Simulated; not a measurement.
# H4Ca8N4, r2SCAN: a self-consistent calculation at fixed positions

Program: an electronic-structure code (development build), plane waves with its own PAW datasets. The cell is strained, with displaced atoms. It was generated, and needn't be a real material.

## Input

Lengths are in Å, energies in eV and positions fractional. Keys for the starting density, mixing and convergence are left out.

```yaml
crystal:
  lattice:
    - [-0.000836, 5.013214, 5.015828]
    - [5.011958, -0.000165, 5.015157]
    - [5.011927, 5.012512, -0.000134]
  atoms:
    - { symbol: H, position: [0.004652, 0.99956, 0.997018] }
    - { symbol: H, position: [0.511827, 0.996013, 6.8e-05] }
    - { symbol: H, position: [0.998255, 0.998253, 0.499216] }
    - { symbol: H, position: [0.007618, 0.509866, 0.988483] }
    - { symbol: Ca, position: [0.252862, 0.23971, 0.250234] }
    - { symbol: Ca, position: [0.251701, 0.747738, 0.750524] }
    - { symbol: Ca, position: [0.25513, 0.245636, 0.75169] }
    - { symbol: Ca, position: [0.748933, 0.25029, 0.748115] }
    - { symbol: Ca, position: [0.753704, 0.248313, 0.244697] }
    - { symbol: Ca, position: [0.757697, 0.743048, 0.74425] }
    - { symbol: Ca, position: [0.250723, 0.752584, 0.245215] }
    - { symbol: Ca, position: [0.746505, 0.754978, 0.250065] }
    - { symbol: "N", position: [0.496021, 0.506521, 0.501993] }
    - { symbol: "N", position: [0.997669, 0.502688, 0.502371] }
    - { symbol: "N", position: [0.498998, 0.510722, 0.996614] }
    - { symbol: "N", position: [0.494015, 0.003353, 0.504947] }
kpoints:
  mp_grid: { grid: [3, 3, 3], shift: [0.0, 0.0, 0.0] }
magnetization:
  spin_polarized: false
scf:
  occupations: { method: fermi_dirac }
  lower_state_search: "off"
hamiltonian:
  pseudopotentials: { kind: paw }
  xc: r2scan
basis:
  ecutwfc: 500
```

## Result

- Free energy: -16188.7274 eV per cell, -1011.7955 eV per atom (its zero depends on the PAW datasets)
- Energy extrapolated to zero smearing: -16188.6969 eV per cell
- Valence electrons: 104
- k-points at the start of the run: 14
- Spin: not polarised

Electrons near each atom are the smooth valence density's integral over a sphere (radii in Å: H 0.66, Ca 1.40, N 1.02). The spheres may overlap, only waves up to 11 Å⁻¹ are summed, and the values aren't ionic charges.

| Atom | Electrons |
|---|---|
| H 1 | 0.66 |
| H 2 | 0.66 |
| H 3 | 0.66 |
| H 4 | 0.66 |
| Ca 5 | 8.51 |
| Ca 6 | 8.56 |
| Ca 7 | 8.54 |
| Ca 8 | 8.53 |
| Ca 9 | 8.51 |
| Ca 10 | 8.57 |
| Ca 11 | 8.55 |
| Ca 12 | 8.53 |
| N 13 | 4.69 |
| N 14 | 4.69 |
| N 15 | 4.70 |
| N 16 | 4.70 |

Long-wave Fourier components of the smooth valence density, as its integral over the cell times exp(-iG·r), in electrons:

| h k l | d, Å | Re | Im |
|---|---|---|---|
| 1 0 0 | 5.790 | -8.22 | -0.26 |
| 0 1 0 | 5.789 | -7.31 | 0.65 |
| 0 0 1 | 5.789 | -7.82 | 0.50 |
| 1 1 1 | 5.789 | 7.99 | -0.17 |
| 1 1 0 | 5.016 | 0.00 | -0.68 |
| 1 0 1 | 5.013 | 0.00 | -0.25 |
| 0 1 1 | 5.012 | 0.04 | -1.37 |
| 2 1 1 | 3.546 | 0.10 | -0.06 |
| 1 0 -1 | 3.546 | -0.13 | -0.21 |
| 0 1 -1 | 3.545 | -0.09 | 1.10 |
| 1 2 1 | 3.545 | 0.07 | 1.15 |
| 1 -1 0 | 3.545 | -0.17 | -0.67 |
| 1 1 2 | 3.544 | 0.10 | -0.16 |
| 2 1 0 | 3.024 | -5.77 | 0.29 |

This state isn't known to be the ground state.
